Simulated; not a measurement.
# Na2O8V2Ca2, r2SCAN: a self-consistent calculation at fixed positions

Program: an electronic-structure code (development build), plane waves with its own PAW datasets. The cell is strained, with displaced atoms. It was generated, and needn't be a real material.

## Input

Lengths are in Å, energies in eV and positions fractional. Keys for the starting density, mixing and convergence are left out.

```yaml
crystal:
  lattice:
    - [2.85695345, 4.28980305, 0.08632004]
    - [3.08278298, -4.43279182, -0.01533195]
    - [-0.0863002, -0.07824622, -6.93668473]
  atoms:
    - { symbol: Na, position: [0.51034252, 0.50526855, 0.00200704] }
    - { symbol: Na, position: [0.49635114, 0.49928577, 0.50355768] }
    - { symbol: O, position: [0.24885477, 0.75228195, 0.44352189] }
    - { symbol: O, position: [0.75309035, 0.24009482, 0.93651501] }
    - { symbol: O, position: [0.74826043, 0.25160727, 0.56148022] }
    - { symbol: O, position: [0.25133304, 0.74671969, 0.0607661] }
    - { symbol: O, position: [0.71007285, 0.82743119, 0.74116064] }
    - { symbol: O, position: [0.29148702, 0.17766282, 0.24293585] }
    - { symbol: O, position: [0.82700751, 0.71238874, 0.25509364] }
    - { symbol: O, position: [0.18035302, 0.2959548, 0.74008346] }
    - { symbol: V, position: [0.85127355, 0.15324247, 0.75259895] }
    - { symbol: V, position: [0.15162494, 0.84719415, 0.24015303] }
    - { symbol: Ca, position: [0.16560812, 0.82013825, 0.74868322] }
    - { symbol: Ca, position: [0.82710631, 0.17317382, 0.2562072] }
kpoints:
  mp_grid: { grid: [4, 4, 3], shift: [0.5, 0.5, 0.5] }
magnetization:
  spin_polarized: false
scf:
  occupations: { method: fermi_dirac }
  lower_state_search: "off"
hamiltonian:
  pseudopotentials: { kind: paw }
  xc: r2scan
basis:
  ecutwfc: 500
```

## Result

- Free energy: -17017.1097 eV per cell, -1215.5078 eV per atom (its zero depends on the PAW datasets)
- Energy extrapolated to zero smearing: -17017.1097 eV per cell
- Valence electrons: 112
- k-points at the start of the run: 24
- Spin: not polarised

Electrons near each atom are the smooth valence density's integral over a sphere (radii in Å: Na 1.40, O 0.95, V 1.40, Ca 1.40). The spheres may overlap, only waves up to 11 Å⁻¹ are summed, and the values aren't ionic charges.

| Atom | Electrons |
|---|---|
| Na 1 | 8.48 |
| Na 2 | 8.53 |
| O 3 | 5.87 |
| O 4 | 6.00 |
| O 5 | 5.93 |
| O 6 | 5.99 |
| O 7 | 5.85 |
| O 8 | 5.82 |
| O 9 | 5.92 |
| O 10 | 5.89 |
| V 11 | 17.19 |
| V 12 | 16.90 |
| Ca 13 | 8.52 |
| Ca 14 | 8.50 |

Long-wave Fourier components of the smooth valence density, as its integral over the cell times exp(-iG·r), in electrons:

| h k l | d, Å | Re | Im |
|---|---|---|---|
| 0 0 1 | 6.934 | -0.26 | 0.38 |
| 0 1 0 | 5.023 | 5.68 | 0.34 |
| 1 0 0 | 4.793 | 6.10 | 0.25 |
| 1 -1 0 | 4.356 | -4.88 | 0.43 |
| 0 1 -1 | 4.083 | -11.6 | 0.81 |
| 0 1 1 | 4.053 | 12.7 | 0.13 |
| 1 0 -1 | 4.006 | 12.5 | -0.44 |
| 1 0 1 | 3.882 | -12.0 | -0.01 |
| 1 -1 -1 | 3.729 | 20.2 | -0.54 |
| 1 -1 1 | 3.650 | -20.7 | -0.73 |
| 0 0 2 | 3.467 | -21.4 | -2.33 |
| 1 1 0 | 2.966 | 41.1 | 0.70 |
| 0 1 -2 | 2.864 | -29.6 | 0.19 |
| 1 0 -2 | 2.855 | -27.0 | -0.47 |

This state isn't known to be the ground state.
